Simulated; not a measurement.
# Al6Zr2, PBE: a self-consistent calculation at fixed positions

Program: an electronic-structure code (development build), plane waves with its own PAW datasets. The cell is strained, with displaced atoms. It was generated, and needn't be a real material.

## Input

Lengths are in Å, energies in eV and positions fractional. Keys for the starting density, mixing and convergence are left out.

```yaml
crystal:
  lattice:
    - [0.002939, 4.042204, -0.0059]
    - [4.039296, 0.002939, -0.008405]
    - [2.039278, 2.035321, -8.701597]
  atoms:
    - { symbol: Al, position: [0.496925, 0.997833, 0.998854] }
    - { symbol: Al, position: [0.005092, 0.490011, 0.992969] }
    - { symbol: Al, position: [0.742355, 0.265448, 0.500599] }
    - { symbol: Al, position: [0.237395, 0.754151, 0.502319] }
    - { symbol: Al, position: [0.370396, 0.369754, 0.250141] }
    - { symbol: Al, position: [0.619109, 0.620635, 0.742249] }
    - { symbol: Zr, position: [0.118966, 0.124088, 0.766316] }
    - { symbol: Zr, position: [0.871385, 0.878819, 0.233432] }
kpoints:
  mp_grid: { grid: [5, 5, 2], shift: [0.0, 0.5, 0.5] }
magnetization:
  spin_polarized: false
scf:
  occupations: { method: fermi_dirac }
  lower_state_search: "off"
hamiltonian:
  pseudopotentials: { kind: paw }
  xc: pbe
basis:
  ecutwfc: 420
```

## Result

- Free energy: -11596.5291 eV per cell, -1449.5661 eV per atom (its zero depends on the PAW datasets)
- Energy extrapolated to zero smearing: -11596.4914 eV per cell
- Valence electrons: 42
- k-points at the start of the run: 25
- Spin: not polarised

Electrons near each atom are the smooth valence density's integral over a sphere (radii in Å: Al 1.40, Zr 1.40). The spheres may overlap, only waves up to 11 Å⁻¹ are summed, and the values aren't ionic charges.

| Atom | Electrons |
|---|---|
| Al 1 | 2.23 |
| Al 2 | 2.24 |
| Al 3 | 2.09 |
| Al 4 | 2.08 |
| Al 5 | 2.16 |
| Al 6 | 2.19 |
| Zr 7 | 10.21 |
| Zr 8 | 10.17 |

Long-wave Fourier components of the smooth valence density, as its integral over the cell times exp(-iG·r), in electrons:

| h k l | d, Å | Re | Im |
|---|---|---|---|
| 0 0 1 | 8.694 | 2.13 | 0.17 |
| 0 0 2 | 4.347 | -13.6 | -0.06 |
| 1 0 1 | 3.940 | 10.4 | 0.27 |
| 0 1 1 | 3.938 | 10.4 | -0.30 |
| 1 0 0 | 3.935 | 9.44 | 0.21 |
| 0 1 0 | 3.931 | 9.42 | -0.23 |
| 0 1 2 | 3.320 | -6.32 | 0.06 |
| 1 0 2 | 3.320 | -6.19 | -0.11 |
| 1 0 -1 | 3.311 | -7.21 | -0.31 |
| 0 1 -1 | 3.308 | -7.03 | 0.06 |
| 0 0 3 | 2.898 | -3.43 | 0.10 |
| 1 1 1 | 2.859 | 10.3 | 0.27 |
| 1 -1 0 | 2.855 | 10.3 | 0.37 |
| 1 1 2 | 2.720 | 1.84 | -0.02 |

This state isn't known to be the ground state.
